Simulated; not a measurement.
# AlSe2, r2SCAN: a self-consistent calculation at fixed positions

Program: an electronic-structure code (development build), plane waves with its own PAW datasets. The cell is a known structure type with other elements put in, at an estimated volume. It was generated, and needn't be a real material.

## Input

Lengths are in Å, energies in eV and positions fractional. Keys for the starting density, mixing and convergence are left out.

```yaml
crystal:
  lattice:
    - [2.039002, 3.531656, 0.0]
    - [-2.039002, 3.531656, 0.0]
    - [0.0, 0.0, 4.649968]
  atoms:
    - { symbol: Al, position: [0.0, 0.0, 0.0] }
    - { symbol: Se, position: [0.3333, 0.3334, 0.5] }
    - { symbol: Se, position: [0.6666, 0.6667, 0.5] }
kpoints:
  mp_grid: { grid: [5, 5, 4], shift: [0.0, 0.0, 0.0] }
magnetization:
  spin_polarized: false
scf:
  occupations: { method: gaussian, width: 0.0664 }
  lower_state_search: "off"
hamiltonian:
  pseudopotentials: { kind: paw }
  xc: r2scan
basis:
  ecutwfc: 500
```

## Result

- Free energy: -11493.5202 eV per cell, -3831.1734 eV per atom (its zero depends on the PAW datasets)
- Energy extrapolated to zero smearing: -11493.5186 eV per cell
- Valence electrons: 35
- k-points at the start of the run: 27
- Spin: not polarised

Electrons near each atom are the smooth valence density's integral over a sphere (radii in Å: Al 1.40, Se 1.40). The spheres may overlap, only waves up to 11 Å⁻¹ are summed, and the values aren't ionic charges.

| Atom | Electrons |
|---|---|
| Al 1 | 1.58 |
| Se 2 | 15.26 |
| Se 3 | 15.26 |

Long-wave Fourier components of the smooth valence density, as its integral over the cell times exp(-iG·r), in electrons:

| h k l | d, Å | Re | Im |
|---|---|---|---|
| 0 0 1 | 4.650 | -25.2 | 0.00 |
| 1 1 0 | 3.532 | -11.2 | 0.00 |
| 0 1 0 | 3.532 | -11.2 | 0.00 |
| 1 0 0 | 3.532 | -11.2 | 0.00 |
| 1 1 1 | 2.812 | 10.7 | 0.00 |
| 1 1 -1 | 2.812 | 10.7 | 0.00 |
| 0 1 1 | 2.812 | 10.7 | 0.00 |
| 0 1 -1 | 2.812 | 10.7 | 0.00 |
| 1 0 1 | 2.812 | 10.7 | 0.00 |
| 1 0 -1 | 2.812 | 10.7 | 0.00 |
| 0 0 2 | 2.325 | 17.6 | 0.00 |
| 1 2 0 | 2.039 | 16.0 | -0.01 |
| 2 1 0 | 2.039 | 16.0 | 0.01 |
| 1 -1 0 | 2.039 | 16.0 | 0.01 |

This state isn't known to be the ground state.
